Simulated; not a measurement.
# Si10Re5, r2SCAN: a self-consistent calculation at fixed positions

Program: an electronic-structure code (development build), plane waves with its own PAW datasets. The cell is a slab in vacuum. It was generated, and needn't be a real material.

## Input

Lengths are in Å, energies in eV and positions fractional. Keys for the starting density, mixing and convergence are left out.

```yaml
crystal:
  lattice:
    - [3.197368, 0.0, 0.0]
    - [1.503347, -4.343453, 0.0]
    - [0.0, 0.0, 30.70621905]
  atoms:
    - { symbol: Si, position: [0.255801, 0.464054, 0.30954891] }
    - { symbol: Si, position: [0.151769, 0.711594, 0.41212632] }
    - { symbol: Si, position: [0.052932, 0.058127, 0.50413848] }
    - { symbol: Si, position: [0.808016, 0.311025, 0.59872446] }
    - { symbol: Si, position: [0.72629, 0.566886, 0.69206332] }
    - { symbol: Si, position: [0.579774, 0.898417, 0.34426813] }
    - { symbol: Si, position: [0.350542, 0.225071, 0.43201791] }
    - { symbol: Si, position: [0.268582, 0.544008, 0.54118538] }
    - { symbol: Si, position: [0.020482, 0.826245, 0.63566716] }
    - { symbol: Si, position: [0.018337, 0.017434, 0.72318311] }
    - { symbol: Re, position: [0.981739, 0.067034, 0.27681689] }
    - { symbol: Re, position: [0.809226, 0.391048, 0.37683934] }
    - { symbol: Re, position: [0.700397, 0.607717, 0.47243943] }
    - { symbol: Re, position: [0.546408, 0.908515, 0.57161269] }
    - { symbol: Re, position: [0.361263, 0.250572, 0.65724237] }
kpoints:
  mp_grid: { grid: [6, 4, 1], shift: [0.5, 0.0, 0.0] }
magnetization:
  spin_polarized: false
scf:
  occupations: { method: cold, width: 0.1968 }
  lower_state_search: "off"
hamiltonian:
  pseudopotentials: { kind: paw }
  xc: r2scan
efield:
  axis: 3
  dipole_correction: true
  amplitude: -0.21
basis:
  ecutwfc: 500
```

## Result

- Free energy: -60788.4427 eV per cell, -4052.5628 eV per atom (its zero depends on the PAW datasets)
- Energy extrapolated to zero smearing: -60788.4327 eV per cell
- Valence electrons: 115
- k-points at the start of the run: 12
- Spin: not polarised

Electrons near each atom are the smooth valence density's integral over a sphere (radii in Å: Si 1.40, Re 1.40). The spheres may overlap, only waves up to 11 Å⁻¹ are summed, and the values aren't ionic charges.

| Atom | Electrons |
|---|---|
| Si 1 | 3.56 |
| Si 2 | 4.22 |
| Si 3 | 3.57 |
| Si 4 | 4.15 |
| Si 5 | 3.77 |
| Si 6 | 3.57 |
| Si 7 | 3.99 |
| Si 8 | 3.89 |
| Si 9 | 4.00 |
| Si 10 | 3.08 |
| Re 11 | 13.38 |
| Re 12 | 14.16 |
| Re 13 | 13.90 |
| Re 14 | 14.11 |
| Re 15 | 14.26 |

Long-wave Fourier components of the smooth valence density, as the integral over the cell of the density times exp(-iG·r), in electrons:

| h k l | d, Å | Re | Im |
|---|---|---|---|
| 0 0 1 | 30.706 | -75.7 | -5.41 |
| 0 0 2 | 15.353 | 4.97 | -1.32 |
| 0 0 3 | 10.235 | 23.9 | 8.55 |
| 0 0 4 | 7.677 | -7.35 | -1.30 |
| 0 0 5 | 6.141 | -6.70 | -10.2 |
| 0 0 6 | 5.118 | 0.14 | 6.27 |
| 0 0 7 | 4.387 | 4.81 | 7.51 |
| 0 1 0 | 4.343 | 1.63 | -8.50 |
| 0 1 1 | 4.301 | 3.34 | 1.75 |
| 0 1 -1 | 4.301 | 6.55 | -2.69 |
| 0 1 2 | 4.179 | -11.3 | 2.41 |
| 0 1 -2 | 4.179 | -11.9 | 30.1 |
| 0 1 3 | 3.998 | 2.85 | 3.20 |
| 0 1 -3 | 3.998 | 3.82 | -44.7 |

This state isn't known to be the ground state.
